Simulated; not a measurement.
# Th2O8Si2, a composed functional: a self-consistent calculation at fixed positions

Program: an electronic-structure code (development build), plane waves with its own PAW datasets. The cell matches entry 1532284 of the Crystallography Open Database, at 1.014 times its volume per atom.

## Input

Lengths are in Å, energies in eV and positions fractional. Keys for the starting density, mixing and convergence are left out.

```yaml
crystal:
  lattice:
    - [-3.516504, 3.516504, 3.174901]
    - [3.516504, -3.516504, 3.174901]
    - [3.516504, 3.516504, -3.174901]
  atoms:
    - { symbol: Th, position: [0.0, 0.0, 0.0] }
    - { symbol: Th, position: [0.75, 0.25, 0.5] }
    - { symbol: O, position: [0.513, 0.347, 0.166] }
    - { symbol: O, position: [0.097, 0.431, 0.334] }
    - { symbol: O, position: [0.181, 0.347, 0.834] }
    - { symbol: O, position: [0.097, 0.763, 0.666] }
    - { symbol: O, position: [0.237, 0.903, 0.334] }
    - { symbol: O, position: [0.653, 0.487, 0.834] }
    - { symbol: O, position: [0.569, 0.903, 0.666] }
    - { symbol: O, position: [0.653, 0.819, 0.166] }
    - { symbol: Si, position: [0.5, 0.5, 0.0] }
    - { symbol: Si, position: [0.25, 0.75, 0.5] }
kpoints:
  mp_grid: { grid: [4, 4, 4], shift: [0.0, 0.0, 0.0] }
magnetization:
  spin_polarized: false
scf:
  occupations: { method: fermi_dirac }
  lower_state_search: "off"
hamiltonian:
  pseudopotentials: { kind: paw }
  xc: { exchange: r2scan, correlation: pbe }
basis:
  ecutwfc: 500
```

## Result

- Free energy: -32332.3842 eV per cell, -2694.3653 eV per atom (its zero depends on the PAW datasets)
- Energy extrapolated to zero smearing: -32332.3842 eV per cell
- Valence electrons: 80
- k-points at the start of the run: 13
- Spin: not polarised

Electrons near each atom are the smooth valence density's integral over a sphere (radii in Å: Th 1.40, O 0.95, Si 1.40). The spheres may overlap, only waves up to 11 Å⁻¹ are summed, and the values aren't ionic charges.

| Atom | Electrons |
|---|---|
| Th 1 | 8.42 |
| Th 2 | 8.42 |
| O 3 | 6.00 |
| O 4 | 6.00 |
| O 5 | 6.00 |
| O 6 | 6.00 |
| O 7 | 6.00 |
| O 8 | 6.00 |
| O 9 | 6.00 |
| O 10 | 6.00 |
| Si 11 | 9.52 |
| Si 12 | 9.52 |

Long-wave Fourier components of the smooth valence density, as its integral over the cell times exp(-iG·r), in electrons:

| h k l | d, Å | Re | Im |
|---|---|---|---|
| 0 1 0 | 4.713 | -0.08 | 0.08 |
| 0 1 -1 | 4.713 | -0.08 | -0.08 |
| 1 0 0 | 4.713 | -0.08 | -0.08 |
| 1 0 -1 | 4.713 | -0.08 | 0.08 |
| 1 -1 1 | 3.517 | 22.9 | 0.00 |
| 1 -1 -1 | 3.517 | 22.9 | 0.00 |
| 0 1 1 | 2.818 | -4.64 | -4.64 |
| 0 1 -2 | 2.818 | -4.64 | 4.64 |
| 1 0 1 | 2.818 | -4.64 | 4.64 |
| 1 0 -2 | 2.818 | -4.64 | -4.64 |
| 1 -2 0 | 2.818 | -4.64 | 4.64 |
| 1 -2 1 | 2.818 | -4.64 | -4.64 |
| 2 -1 0 | 2.818 | -4.64 | 4.64 |
| 2 -1 -1 | 2.818 | -4.64 | -4.64 |

This state isn't known to be the ground state.
